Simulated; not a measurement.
# YSi2Co2, r2SCAN: a self-consistent calculation at fixed positions

Program: an electronic-structure code (development build), plane waves with its own PAW datasets. The cell is a known structure type with other elements put in, then strained and with its atoms displaced. It was generated, and needn't be a real material.

## Input

Lengths are in Å, energies in eV and positions fractional. Keys for the starting density, mixing and convergence are left out.

```yaml
crystal:
  lattice:
    - [-0.001939, 3.849247, 0.008649]
    - [3.846856, -0.001939, -0.004481]
    - [1.92808, 1.912805, -4.826429]
  atoms:
    - { symbol: "Y", position: [0.967491, 0.002192, 0.021198] }
    - { symbol: Si, position: [0.391973, 0.416412, 0.230645] }
    - { symbol: Si, position: [0.649813, 0.566027, 0.759141] }
    - { symbol: Co, position: [0.755897, 0.261591, 0.491931] }
    - { symbol: Co, position: [0.239519, 0.760534, 0.509013] }
kpoints:
  mp_grid: { grid: [5, 5, 4], shift: [0.0, 0.5, 0.5] }
magnetization:
  spin_polarized: false
scf:
  occupations: { method: fermi_dirac, width: 0.1267 }
  lower_state_search: "off"
hamiltonian:
  pseudopotentials: { kind: paw }
  xc: r2scan
basis:
  ecutwfc: 500
```

## Result

- Free energy: -15404.0070 eV per cell, -3080.8014 eV per atom (its zero depends on the PAW datasets)
- Energy extrapolated to zero smearing: -15403.9465 eV per cell
- Valence electrons: 53
- k-points at the start of the run: 50
- Spin: not polarised

Electrons near each atom are the smooth valence density's integral over a sphere (radii in Å: Y 1.40, Si 1.40, Co 1.39). The spheres may overlap, only waves up to 11 Å⁻¹ are summed, and the values aren't ionic charges.

| Atom | Electrons |
|---|---|
| Y 1 | 9.05 |
| Si 2 | 3.94 |
| Si 3 | 4.11 |
| Co 4 | 17.18 |
| Co 5 | 17.13 |

Long-wave Fourier components of the smooth valence density, as its integral over the cell times exp(-iG·r), in electrons:

| h k l | d, Å | Re | Im |
|---|---|---|---|
| 0 0 1 | 4.829 | -21.7 | -0.95 |
| 1 0 0 | 3.581 | 5.36 | 1.64 |
| 0 1 1 | 3.577 | 3.15 | -0.99 |
| 0 1 0 | 3.571 | 3.25 | -0.26 |
| 1 0 1 | 3.570 | 3.77 | 0.73 |
| 1 -1 0 | 2.722 | -17.9 | -1.34 |
| 1 1 1 | 2.720 | -17.8 | 1.58 |
| 1 0 -1 | 2.475 | 2.13 | 1.18 |
| 0 1 2 | 2.471 | 7.06 | -1.19 |
| 0 1 -1 | 2.466 | 5.68 | 0.41 |
| 1 0 2 | 2.464 | 3.32 | -0.30 |
| 0 0 2 | 2.414 | 24.8 | -1.23 |
| 1 -1 -1 | 2.376 | 25.0 | 3.27 |
| 1 1 0 | 2.371 | 25.8 | -0.52 |

This state isn't known to be the ground state.
